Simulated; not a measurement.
# SrTiO3, PBE with spin-orbit coupling: a self-consistent calculation at fixed positions

Program: an electronic-structure code (development build), plane waves with its own PAW datasets. The cell is strained, with displaced atoms. It was generated, and needn't be a real material.

## Input

Lengths are in Å, energies in eV and positions fractional. Keys for the starting density, mixing and convergence are left out.

```yaml
crystal:
  lattice:
    - [3.976193, 0.076517, 0.031712]
    - [0.076517, 3.781733, -0.099691]
    - [0.031712, -0.099691, 3.839083]
  atoms:
    - { symbol: Sr, position: [0.498032, 0.496237, 0.50779] }
    - { symbol: Ti, position: [0.002067, 0.990062, 0.000448], spin: 1, spin_axis: [0.00826, -0.02596, 0.99963] }
    - { symbol: O, position: [0.515432, 0.003064, 0.0048] }
    - { symbol: O, position: [0.005064, 0.497751, 0.992728] }
    - { symbol: O, position: [0.001027, 0.993048, 0.496124] }
kpoints:
  mp_grid: { grid: [5, 5, 5], shift: [0.5, 0.0, 0.5] }
magnetization:
  noncollinear: true
  spin_orbit: true
scf:
  occupations: { method: fermi_dirac }
hamiltonian:
  pseudopotentials: { kind: paw_fr }
  xc: pbe
basis:
  ecutwfc: 420
```

## Result

- Free energy: -7754.8787 eV per cell, -1550.9757 eV per atom (its zero depends on the PAW datasets)
- Energy extrapolated to zero smearing: -7754.8787 eV per cell
- Valence electrons: 40
- k-points at the start of the run: 125
- Spin: spinor wavefunctions, with every site's spin moment under 0.01 μB

Electrons near each atom are the smooth valence density's integral over a sphere (radii in Å: Sr 1.40, Ti 1.40, O 0.95). The spheres may overlap, only waves up to 11 Å⁻¹ are summed, and the values aren't ionic charges.

| Atom | Electrons |
|---|---|
| Sr 1 | 8.10 |
| Ti 2 | 12.33 |
| O 3 | 5.74 |
| O 4 | 5.79 |
| O 5 | 5.77 |

Long-wave Fourier components of the smooth valence density, as its integral over the cell times exp(-iG·r), in electrons:

| h k l | d, Å | Re | Im |
|---|---|---|---|
| 1 0 0 | 3.973 | 7.67 | 0.12 |
| 0 0 1 | 3.835 | 7.60 | 0.22 |
| 0 1 0 | 3.776 | 7.55 | 0.44 |
| 1 1 0 | 2.793 | 6.71 | 1.25 |
| 1 0 1 | 2.784 | 6.70 | 0.28 |
| 0 1 -1 | 2.764 | 6.59 | 0.85 |
| 1 0 -1 | 2.735 | 6.52 | 0.28 |
| 1 -1 0 | 2.684 | 6.37 | -0.23 |
| 0 1 1 | 2.622 | 6.19 | -0.45 |
| 1 1 -1 | 2.287 | -8.31 | 0.54 |
| 1 -1 1 | 2.252 | -8.13 | 0.22 |
| 1 1 1 | 2.230 | -7.97 | 0.50 |
| 1 -1 -1 | 2.149 | -7.52 | 0.24 |
| 2 0 0 | 1.987 | 16.0 | -0.90 |

This state isn't known to be the ground state.
